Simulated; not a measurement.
# IrF6Ba, PBE +U: a self-consistent calculation at fixed positions

Program: an electronic-structure code (development build), plane waves with its own PAW datasets. The cell matches entry 2016268 of the Crystallography Open Database, at 1.036 times its volume per atom.

## Input

Lengths are in Å, energies in eV and positions fractional. Keys for the starting density, mixing and convergence are left out.

```yaml
crystal:
  lattice:
    - [3.742281, 2.160611, 2.456432]
    - [-3.742281, 2.160611, 2.456432]
    - [0.0, -4.321213, 2.456432]
  atoms:
    - { symbol: Ir, position: [0.0, 0.0, 0.0] }
    - { symbol: F, position: [0.2369, 0.3236, 0.9315] }
    - { symbol: F, position: [0.9315, 0.2369, 0.3236] }
    - { symbol: F, position: [0.3236, 0.9315, 0.2369] }
    - { symbol: F, position: [0.7631, 0.6764, 0.0685] }
    - { symbol: F, position: [0.0685, 0.7631, 0.6764] }
    - { symbol: F, position: [0.6764, 0.0685, 0.7631] }
    - { symbol: Ba, position: [0.5, 0.5001, 0.5] }
kpoints:
  mp_grid: { grid: [4, 4, 4], shift: [0.0, 0.0, 0.0] }
magnetization:
  spin_polarized: false
scf:
  occupations: { method: fermi_dirac }
  lower_state_search: "off"
hamiltonian:
  pseudopotentials: { kind: paw }
  xc: pbe
  hubbard:
    projectors: all-electron-ortho-atomic
    sites: [{ species: Ir, l: d, u_eff: 3.9 }]
basis:
  ecutwfc: 420
```

## Result

- Free energy: -22735.1966 eV per cell, -2841.8996 eV per atom (its zero depends on the PAW datasets)
- Energy extrapolated to zero smearing: -22735.0764 eV per cell
- Valence electrons: 69
- k-points at the start of the run: 36
- Spin: not polarised

Electrons near each atom are the smooth valence density's integral over a sphere (radii in Å: Ir 1.40, F 0.96, Ba 1.40). The spheres may overlap, only waves up to 11 Å⁻¹ are summed, and the values aren't ionic charges.

| Atom | Electrons |
|---|---|
| Ir 1 | 16.41 |
| F 2 | 6.71 |
| F 3 | 6.71 |
| F 4 | 6.71 |
| F 5 | 6.71 |
| F 6 | 6.71 |
| F 7 | 6.71 |
| Ba 8 | 7.28 |

Eigenvalues of the Hubbard occupation matrices (for one spin):

- Ir 1 5d: 0.35 0.35 0.88 0.88 0.96

Long-wave Fourier components of the smooth valence density, as its integral over the cell times exp(-iG·r), in electrons:

| h k l | d, Å | Re | Im |
|---|---|---|---|
| 1 0 0 | 4.867 | 14.1 | 0.00 |
| 0 1 0 | 4.867 | 14.1 | 0.00 |
| 0 0 1 | 4.867 | 14.1 | 0.00 |
| 0 1 -1 | 3.742 | 13.1 | 0.00 |
| 1 0 -1 | 3.742 | 13.1 | 0.00 |
| 1 -1 0 | 3.742 | 13.1 | 0.00 |
| 1 1 0 | 3.203 | 8.80 | 0.00 |
| 0 1 1 | 3.203 | 8.80 | 0.00 |
| 1 0 1 | 3.203 | 8.80 | 0.00 |
| 1 1 -1 | 2.967 | 15.6 | 0.00 |
| 1 -1 1 | 2.967 | 15.6 | 0.00 |
| 1 -1 -1 | 2.967 | 15.6 | 0.00 |
| 1 1 1 | 2.456 | -23.2 | 0.00 |
| 2 0 0 | 2.433 | 0.95 | 0.00 |

This state isn't known to be the ground state.
